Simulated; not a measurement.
# Ba4YO12Re2, r2SCAN: a self-consistent calculation at fixed positions

Program: an electronic-structure code (development build), plane waves with its own PAW datasets. The cell is a crystal's, with a point defect. It was generated, and needn't be a real material.

## Input

Lengths are in Å, energies in eV and positions fractional. Keys for the starting density, mixing and convergence are left out.

```yaml
crystal:
  lattice:
    - [-8.500393, 4.256802, 4.399966]
    - [4.20493, 0.041374, 4.268059]
    - [4.240913, 4.232843, 0.005392]
  atoms:
    - { symbol: Ba, position: [0.127016, 0.382706, 0.367711] }
    - { symbol: Ba, position: [0.616433, 0.881258, 0.879207] }
    - { symbol: Ba, position: [0.364513, 0.12715, 0.131843] }
    - { symbol: Ba, position: [0.865936, 0.622307, 0.606652] }
    - { symbol: "Y", position: [0.739388, 0.247912, 0.253467] }
    - { symbol: O, position: [0.389137, 0.619939, 0.649313] }
    - { symbol: O, position: [0.874121, 0.122607, 0.124564] }
    - { symbol: O, position: [0.119989, 0.886689, 0.362273] }
    - { symbol: O, position: [0.613161, 0.351087, 0.864051] }
    - { symbol: O, position: [0.124676, 0.849753, 0.888426] }
    - { symbol: O, position: [0.628568, 0.378419, 0.369652] }
    - { symbol: O, position: [0.369971, 0.631353, 0.109991] }
    - { symbol: O, position: [0.876497, 0.130059, 0.65332] }
    - { symbol: O, position: [0.13229, 0.371779, 0.872584] }
    - { symbol: O, position: [0.622289, 0.838623, 0.399407] }
    - { symbol: O, position: [0.379615, 0.122079, 0.634028] }
    - { symbol: O, position: [0.874936, 0.626005, 0.111168] }
    - { symbol: Re, position: [0.991534, 0.007458, 0.996704] }
    - { symbol: Re, position: [0.502425, 0.496848, 0.507434] }
kpoints:
  mp_grid: { grid: [2, 4, 4], shift: [0.0, 0.5, 0.0] }
magnetization:
  spin_polarized: false
scf:
  occupations: { method: gaussian, width: 0.2524 }
  lower_state_search: "off"
hamiltonian:
  pseudopotentials: { kind: paw }
  xc: r2scan
basis:
  ecutwfc: 500
```

## Result

- Free energy: -56314.5759 eV per cell, -2963.9250 eV per atom (its zero depends on the PAW datasets)
- Energy extrapolated to zero smearing: -56314.4702 eV per cell
- Valence electrons: 153
- k-points at the start of the run: 16
- Spin: not polarised

Electrons near each atom are the smooth valence density's integral over a sphere (radii in Å: Ba 1.40, Y 1.40, O 0.95, Re 1.40). The spheres may overlap, only waves up to 11 Å⁻¹ are summed, and the values aren't ionic charges.

| Atom | Electrons |
|---|---|
| Ba 1 | 7.30 |
| Ba 2 | 7.34 |
| Ba 3 | 7.30 |
| Ba 4 | 7.33 |
| Y 5 | 9.34 |
| O 6 | 5.51 |
| O 7 | 5.69 |
| O 8 | 5.51 |
| O 9 | 5.73 |
| O 10 | 5.45 |
| O 11 | 5.75 |
| O 12 | 5.45 |
| O 13 | 5.72 |
| O 14 | 5.47 |
| O 15 | 5.71 |
| O 16 | 5.50 |
| O 17 | 5.66 |
| Re 18 | 13.49 |
| Re 19 | 13.52 |

Long-wave Fourier components of the smooth valence density, as its integral over the cell times exp(-iG·r), in electrons:

| h k l | d, Å | Re | Im |
|---|---|---|---|
| 1 0 0 | 9.923 | -1.67 | 10.3 |
| 0 1 0 | 5.123 | -0.83 | -8.23 |
| 1 -1 -1 | 5.106 | 0.74 | -4.09 |
| 0 0 1 | 5.094 | 1.75 | -5.94 |
| 2 0 0 | 4.962 | 15.4 | -0.29 |
| 0 1 1 | 4.920 | 17.1 | -0.35 |
| 1 0 -1 | 4.912 | 16.5 | 0.21 |
| 1 -1 0 | 4.857 | 15.3 | 0.12 |
| 1 1 0 | 4.299 | 27.3 | 0.29 |
| 2 -1 -1 | 4.236 | 27.1 | 1.17 |
| 1 0 1 | 4.228 | 27.4 | -4.43 |
| 1 1 1 | 3.935 | 0.73 | -2.66 |
| 2 0 -1 | 3.932 | 1.84 | -6.35 |
| 2 -1 0 | 3.863 | 0.70 | -4.86 |

This state isn't known to be the ground state.
